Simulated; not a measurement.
# Ca4Si2, PBE: a self-consistent calculation at fixed positions

Program: an electronic-structure code (development build), plane waves with its own PAW datasets. The cell is a crystal's, with a point defect. It was generated, and needn't be a real material.

## Input

Lengths are in Å, energies in eV and positions fractional. Keys for the starting density, mixing and convergence are left out.

```yaml
crystal:
  lattice:
    - [2.625093, 4.626714, 0.068345]
    - [-2.66237, 4.648236, 0.039991]
    - [0.036921, 0.081448, 6.732217]
  atoms:
    - { symbol: Ca, position: [0.368085, 0.328472, 0.311999] }
    - { symbol: Si, position: [0.660891, 0.673856, 0.797909] }
    - { symbol: Si, position: [0.026204, 0.984647, 0.04776] }
    - { symbol: Ca, position: [0.002952, 0.988771, 0.564554] }
    - { symbol: Ca, position: [0.375007, 0.305479, 0.780471] }
    - { symbol: Ca, position: [0.651937, 0.6879, 0.302055] }
kpoints:
  mp_grid: { grid: [4, 4, 3], shift: [0.0, 0.5, 0.5] }
magnetization:
  spin_polarized: false
scf:
  occupations: { method: methfessel_paxton, width: 0.0597 }
  lower_state_search: "off"
hamiltonian:
  pseudopotentials: { kind: paw }
  xc: pbe
basis:
  ecutwfc: 420
```

## Result

- Free energy: -8537.6979 eV per cell, -1422.9497 eV per atom (its zero depends on the PAW datasets)
- Energy extrapolated to zero smearing: -8537.6984 eV per cell
- Valence electrons: 48
- k-points at the start of the run: 24
- Spin: not polarised

Electrons near each atom are the smooth valence density's integral over a sphere (radii in Å: Ca 1.40, Si 1.40). The spheres may overlap, only waves up to 11 Å⁻¹ are summed, and the values aren't ionic charges.

| Atom | Electrons |
|---|---|
| Ca 1 | 8.53 |
| Si 2 | 2.92 |
| Si 3 | 2.86 |
| Ca 4 | 8.47 |
| Ca 5 | 8.48 |
| Ca 6 | 8.49 |

Long-wave Fourier components of the smooth valence density, as its integral over the cell times exp(-iG·r), in electrons:

| h k l | d, Å | Re | Im |
|---|---|---|---|
| 0 0 1 | 6.731 | -8.35 | -2.11 |
| 1 1 0 | 4.636 | -0.92 | 5.55 |
| 0 1 0 | 4.609 | -0.12 | -3.70 |
| 1 0 0 | 4.577 | -5.97 | -3.08 |
| 1 1 1 | 3.861 | -7.24 | 3.41 |
| 1 0 1 | 3.823 | 1.11 | 3.73 |
| 0 1 1 | 3.807 | 1.88 | 3.52 |
| 0 1 -1 | 3.799 | -7.80 | -4.97 |
| 1 1 -1 | 3.776 | 0.94 | -4.03 |
| 1 0 -1 | 3.748 | -6.24 | -4.72 |
| 0 0 2 | 3.365 | -10.6 | 5.70 |
| 1 1 2 | 2.755 | 7.83 | -11.8 |
| 1 0 2 | 2.739 | 13.7 | -7.78 |
| 0 1 2 | 2.721 | 11.3 | -4.08 |

This state isn't known to be the ground state.
